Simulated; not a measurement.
# Bi2IO3SLu, PBE: a self-consistent calculation at fixed positions

Program: an electronic-structure code (development build), plane waves with its own PAW datasets. The cell is a crystal's, with a point defect. It was generated, and needn't be a real material.

## Input

Lengths are in Å, energies in eV and positions fractional. Keys for the starting density, mixing and convergence are left out.

```yaml
crystal:
  lattice:
    - [3.971962, -0.065804, -0.002811]
    - [-0.065804, 3.935442, -0.004886]
    - [-0.006929, -0.012047, 9.765686]
  atoms:
    - { symbol: Bi, position: [0.523991, 0.560182, 0.75514] }
    - { symbol: Bi, position: [0.506788, 0.511786, 0.25337] }
    - { symbol: I, position: [0.946802, 0.961566, 0.518683] }
    - { symbol: O, position: [0.531965, 0.018217, 0.842338] }
    - { symbol: O, position: [0.960023, 0.542299, 0.863576] }
    - { symbol: O, position: [0.451155, 0.000134, 0.140506] }
    - { symbol: S, position: [0.999079, 0.492869, 0.166832] }
    - { symbol: Lu, position: [0.988576, 0.990587, 0.003962] }
kpoints:
  mp_grid: { grid: [5, 5, 2], shift: [0.5, 0.5, 0.0] }
magnetization:
  spin_polarized: false
scf:
  occupations: { method: fermi_dirac }
  lower_state_search: "off"
hamiltonian:
  pseudopotentials: { kind: paw }
  xc: pbe
basis:
  ecutwfc: 420
```

## Result

- Free energy: -49642.6784 eV per cell, -6205.3348 eV per atom (its zero depends on the PAW datasets)
- Energy extrapolated to zero smearing: -49642.6782 eV per cell
- Valence electrons: 96
- k-points at the start of the run: 26
- Spin: not polarised

Electrons near each atom are the smooth valence density's integral over a sphere (radii in Å: Bi 1.40, I 1.40, O 0.95, S 1.32, Lu 1.40). The spheres may overlap, only waves up to 11 Å⁻¹ are summed, and the values aren't ionic charges.

| Atom | Electrons |
|---|---|
| Bi 1 | 12.99 |
| Bi 2 | 13.30 |
| I 3 | 15.11 |
| O 4 | 5.75 |
| O 5 | 5.73 |
| O 6 | 5.70 |
| S 7 | 6.23 |
| Lu 8 | 22.99 |

Long-wave Fourier components of the smooth valence density, as its integral over the cell times exp(-iG·r), in electrons:

| h k l | d, Å | Re | Im |
|---|---|---|---|
| 0 0 1 | 9.766 | 21.5 | 1.31 |
| 0 0 2 | 4.883 | 5.67 | -1.84 |
| 1 0 0 | 3.970 | 10.4 | 8.17 |
| 0 1 0 | 3.934 | 14.0 | 9.06 |
| 1 0 -1 | 3.680 | 11.5 | -3.05 |
| 1 0 1 | 3.676 | 2.84 | -0.94 |
| 0 1 -1 | 3.652 | 12.3 | -2.35 |
| 0 1 1 | 3.646 | 4.94 | 0.11 |
| 0 0 3 | 3.255 | -8.44 | 3.48 |
| 1 0 -2 | 3.083 | 46.1 | 4.72 |
| 1 0 2 | 3.078 | 40.9 | 0.90 |
| 0 1 -2 | 3.067 | 42.4 | 6.30 |
| 0 1 2 | 3.060 | 41.4 | -6.24 |
| 1 -1 0 | 2.842 | 26.0 | -0.03 |

This state isn't known to be the ground state.
